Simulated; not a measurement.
# NH, r2SCAN: a self-consistent calculation at fixed positions

Program: an electronic-structure code (development build), plane waves with its own PAW datasets. The system is an isolated atom, molecule or cluster in a periodic box.

## Input

Lengths are in Å, energies in eV and positions fractional. Keys for the starting density, mixing and convergence are left out.

```yaml
crystal:
  lattice:
    - [8.993329, 0.0, 0.0]
    - [0.0, 9.072021, 0.0]
    - [0.0, 0.0, 9.022171]
  atoms:
    - { symbol: "N", position: [0.545362777, 0.483952104, 0.526752424], spin: 2.0 }
    - { symbol: H, position: [0.454637223, 0.516047896, 0.473247576] }
kpoints:
  mp_grid: { grid: [1, 1, 1], shift: [0.0, 0.0, 0.0] }
magnetization:
  spin_polarized: true
scf:
  occupations: { method: fermi_dirac }
hamiltonian:
  pseudopotentials: { kind: paw }
  xc: r2scan
basis:
  ecutwfc: 500
```

## Result

- Free energy: -397.2612 eV per cell, -198.6306 eV per atom (its zero depends on the PAW datasets)
- Energy extrapolated to zero smearing: -397.2612 eV per cell
- Valence electrons: 6
- k-points at the start of the run: 1
- Spin: collinear
- Total spin moment of the cell: about 2.0 μB

Electrons near each atom are the smooth valence density's integral over a sphere (radii in Å: N 1.02, H 0.66). The spheres may overlap, only waves up to 11 Å⁻¹ are summed, and the values aren't ionic charges. The spin moments are the program's own, from other spheres that don't overlap.

| Atom | Electrons | Spin moment, μB |
|---|---|---|
| N 1 | 4.54 | 0.47 |
| H 2 | 1.03 | -0.01 |

Long-wave Fourier components of the smooth valence density, as its integral over the cell times exp(-iG·r), in electrons:

| h k l | d, Å | Re | Im |
|---|---|---|---|
| 0 1 0 | 9.072 | -5.67 | -0.44 |
| 0 0 1 | 9.022 | -5.61 | 0.73 |
| 1 0 0 | 8.993 | -5.44 | 1.23 |
| 0 1 1 | 6.397 | 5.40 | -0.28 |
| 0 1 -1 | 6.397 | 5.20 | 1.10 |
| 1 1 0 | 6.387 | 5.31 | -0.76 |
| 1 -1 0 | 6.387 | 4.98 | -1.55 |
| 1 0 1 | 6.369 | 4.81 | -1.80 |
| 1 0 -1 | 6.369 | 5.37 | -0.48 |
| 1 1 1 | 5.213 | -4.80 | 1.35 |
| 1 1 -1 | 5.213 | -5.15 | 0.06 |
| 1 -1 1 | 5.213 | -4.31 | 2.03 |
| 1 -1 -1 | 5.213 | -5.02 | 0.85 |
| 0 2 0 | 4.536 | 4.81 | 0.74 |

This state isn't known to be the ground state.
